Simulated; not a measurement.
# Tl3La, a composed functional: a self-consistent calculation at fixed positions

Program: an electronic-structure code (development build), plane waves with its own PAW datasets. The cell is a known structure type with other elements put in, at an estimated volume, with no exact symmetry. It was generated, and needn't be a real material.

## Input

Lengths are in Å, energies in eV and positions fractional. Keys for the starting density, mixing and convergence are left out.

```yaml
crystal:
  lattice:
    - [4.9105718, -0.02675726, 0.0617579]
    - [-0.02675726, 4.91580917, 0.00460055]
    - [0.0617579, 0.00460055, 4.87455307]
  atoms:
    - { symbol: Tl, position: [0.963512, 0.507257, 0.46791] }
    - { symbol: Tl, position: [0.472094, 0.975144, 0.511908] }
    - { symbol: Tl, position: [0.535886, 0.469854, 0.946117] }
    - { symbol: La, position: [0.943551, 0.962192, 0.033753] }
kpoints:
  mp_grid: { grid: [4, 4, 4], shift: [0.0, 0.5, 0.5] }
magnetization:
  spin_polarized: false
scf:
  occupations: { method: fermi_dirac }
  lower_state_search: "off"
hamiltonian:
  pseudopotentials: { kind: paw }
  xc: { exchange: { slater: 0.8, rpw86: 0.2 }, correlation: pbe }
basis:
  ecutwfc: 420
```

## Result

- Free energy: -39509.7463 eV per cell, -9877.4366 eV per atom (its zero depends on the PAW datasets)
- Energy extrapolated to zero smearing: -39509.7068 eV per cell
- Valence electrons: 50
- k-points at the start of the run: 32
- Spin: not polarised

Electrons near each atom are the smooth valence density's integral over a sphere (radii in Å: Tl 1.40, La 1.40). The spheres may overlap, only waves up to 11 Å⁻¹ are summed, and the values aren't ionic charges.

| Atom | Electrons |
|---|---|
| Tl 1 | 11.30 |
| Tl 2 | 11.28 |
| Tl 3 | 11.30 |
| La 4 | 8.19 |

Long-wave Fourier components of the smooth valence density, as its integral over the cell times exp(-iG·r), in electrons:

| h k l | d, Å | Re | Im |
|---|---|---|---|
| 0 1 0 | 4.916 | -2.95 | 1.83 |
| 1 0 0 | 4.909 | -3.15 | 5.26 |
| 0 0 1 | 4.873 | -3.35 | 0.53 |
| 1 0 1 | 3.503 | -2.36 | -2.71 |
| 1 -1 0 | 3.493 | -3.46 | -4.94 |
| 0 1 1 | 3.464 | -2.03 | -3.27 |
| 0 1 -1 | 3.457 | -3.50 | -0.44 |
| 1 1 0 | 3.455 | -3.35 | -1.54 |
| 1 0 -1 | 3.416 | -2.86 | 8.51 |
| 1 -1 1 | 2.861 | 22.3 | 1.79 |
| 1 1 1 | 2.844 | 21.7 | 7.29 |
| 1 -1 -1 | 2.817 | 20.7 | -2.19 |
| 1 1 -1 | 2.793 | 20.3 | 2.51 |
| 0 2 0 | 2.458 | 17.7 | 4.32 |

This state isn't known to be the ground state.
